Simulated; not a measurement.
# Be2Br4, revPBE: a self-consistent calculation at fixed positions

Program: an electronic-structure code (development build), plane waves with its own PAW datasets. The cell is a known structure type with other elements put in, at an estimated volume. It was generated, and needn't be a real material.

## Input

Lengths are in Å, energies in eV and positions fractional. Keys for the starting density, mixing and convergence are left out.

```yaml
crystal:
  lattice:
    - [3.67172, 0.0, 0.0]
    - [0.0, 3.67172, 0.0]
    - [0.0, 0.0, 10.415987]
  atoms:
    - { symbol: Be, position: [0.0, 0.0, 0.0] }
    - { symbol: Be, position: [0.5, 0.5, 0.5] }
    - { symbol: Br, position: [0.0, 0.5, 0.139] }
    - { symbol: Br, position: [0.0, 0.5, 0.639] }
    - { symbol: Br, position: [0.5, 0.0, 0.361] }
    - { symbol: Br, position: [0.5, 0.0, 0.861] }
kpoints:
  mp_grid: { grid: [5, 5, 2], shift: [0.5, 0.5, 0.5] }
magnetization:
  spin_polarized: false
scf:
  occupations: { method: fermi_dirac, width: 0.0715 }
  lower_state_search: "off"
hamiltonian:
  pseudopotentials: { kind: paw }
  xc: revpbe
basis:
  ecutwfc: 420
```

## Result

- Free energy: -11342.4569 eV per cell, -1890.4095 eV per atom (its zero depends on the PAW datasets)
- Energy extrapolated to zero smearing: -11342.4569 eV per cell
- Valence electrons: 32
- k-points at the start of the run: 6
- Spin: not polarised

Electrons near each atom are the smooth valence density's integral over a sphere (radii in Å: Be 1.31, Br 1.40). The spheres may overlap, only waves up to 11 Å⁻¹ are summed, and the values aren't ionic charges.

| Atom | Electrons |
|---|---|
| Be 1 | 1.65 |
| Be 2 | 1.65 |
| Br 3 | 6.11 |
| Br 4 | 6.11 |
| Br 5 | 6.11 |
| Br 6 | 6.11 |

Long-wave Fourier components of the smooth valence density, as its integral over the cell times exp(-iG·r), in electrons:

| h k l | d, Å | Re | Im |
|---|---|---|---|
| 0 0 2 | 5.208 | -1.23 | 0.00 |
| 0 1 1 | 3.463 | 1.12 | 0.00 |
| 0 1 -1 | 3.463 | 1.12 | 0.00 |
| 1 0 1 | 3.463 | 1.12 | 0.00 |
| 1 0 -1 | 3.463 | 1.12 | 0.00 |
| 0 1 2 | 3.001 | 0.00 | 11.3 |
| 0 1 -2 | 3.001 | 0.00 | -11.3 |
| 1 0 2 | 3.001 | 0.00 | -11.3 |
| 1 0 -2 | 3.001 | 0.00 | 11.3 |
| 0 0 4 | 2.604 | -7.46 | 0.00 |
| 1 1 0 | 2.596 | -7.72 | 0.00 |
| 1 -1 0 | 2.596 | -7.72 | 0.00 |
| 0 1 3 | 2.523 | 0.56 | 0.00 |
| 0 1 -3 | 2.523 | 0.56 | 0.00 |

This state isn't known to be the ground state.
